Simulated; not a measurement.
# HoSi2Cd2, a composed functional: a self-consistent calculation at fixed positions

Program: an electronic-structure code (development build), plane waves with its own PAW datasets. The cell is a known structure type with other elements put in, at an estimated volume. It was generated, and needn't be a real material.

## Input

Lengths are in Å, energies in eV and positions fractional. Keys for the starting density, mixing and convergence are left out.

```yaml
crystal:
  lattice:
    - [0.0, 4.232307, 0.0]
    - [4.232307, 0.0, 0.0]
    - [2.116153, 2.116153, -5.643076]
  atoms:
    - { symbol: Ho, position: [0.0, 0.0, 0.0] }
    - { symbol: Si, position: [0.372, 0.372, 0.256] }
    - { symbol: Si, position: [0.628, 0.628, 0.744] }
    - { symbol: Cd, position: [0.75, 0.25, 0.5] }
    - { symbol: Cd, position: [0.25, 0.75, 0.5] }
kpoints:
  mp_grid: { grid: [5, 5, 3], shift: [0.0, 0.0, 0.5] }
magnetization:
  spin_polarized: false
scf:
  occupations: { method: fermi_dirac }
  lower_state_search: "off"
hamiltonian:
  pseudopotentials: { kind: paw }
  xc: { exchange: { rpw86: 0.86, slater: 0.14 }, correlation: pbesol }
basis:
  ecutwfc: 420
```

## Result

- Free energy: -29184.6443 eV per cell, -5836.9289 eV per atom (its zero depends on the PAW datasets)
- Energy extrapolated to zero smearing: -29184.2988 eV per cell
- Valence electrons: 69
- k-points at the start of the run: 24
- Spin: not polarised

Electrons near each atom are the smooth valence density's integral over a sphere (radii in Å: Ho 1.40, Si 1.40, Cd 1.40). The spheres may overlap, only waves up to 11 Å⁻¹ are summed, and the values aren't ionic charges.

| Atom | Electrons |
|---|---|
| Ho 1 | 18.89 |
| Si 2 | 3.45 |
| Si 3 | 3.45 |
| Cd 4 | 19.12 |
| Cd 5 | 19.12 |

Long-wave Fourier components of the smooth valence density, as its integral over the cell times exp(-iG·r), in electrons:

| h k l | d, Å | Re | Im |
|---|---|---|---|
| 0 0 1 | 5.643 | -17.3 | 0.00 |
| 0 1 0 | 3.963 | 13.1 | 0.00 |
| 0 1 1 | 3.963 | 13.1 | 0.00 |
| 1 0 0 | 3.963 | 13.1 | 0.00 |
| 1 0 1 | 3.963 | 13.1 | 0.00 |
| 1 1 1 | 2.993 | -11.2 | 0.00 |
| 1 -1 0 | 2.993 | -11.2 | 0.00 |
| 0 0 2 | 2.821 | 36.9 | 0.00 |
| 0 1 2 | 2.812 | 14.4 | 0.00 |
| 0 1 -1 | 2.812 | 14.4 | 0.00 |
| 1 0 2 | 2.812 | 14.4 | 0.00 |
| 1 0 -1 | 2.812 | 14.4 | 0.00 |
| 1 1 2 | 2.644 | 36.8 | 0.00 |
| 1 1 0 | 2.644 | 36.8 | 0.00 |

This state isn't known to be the ground state.
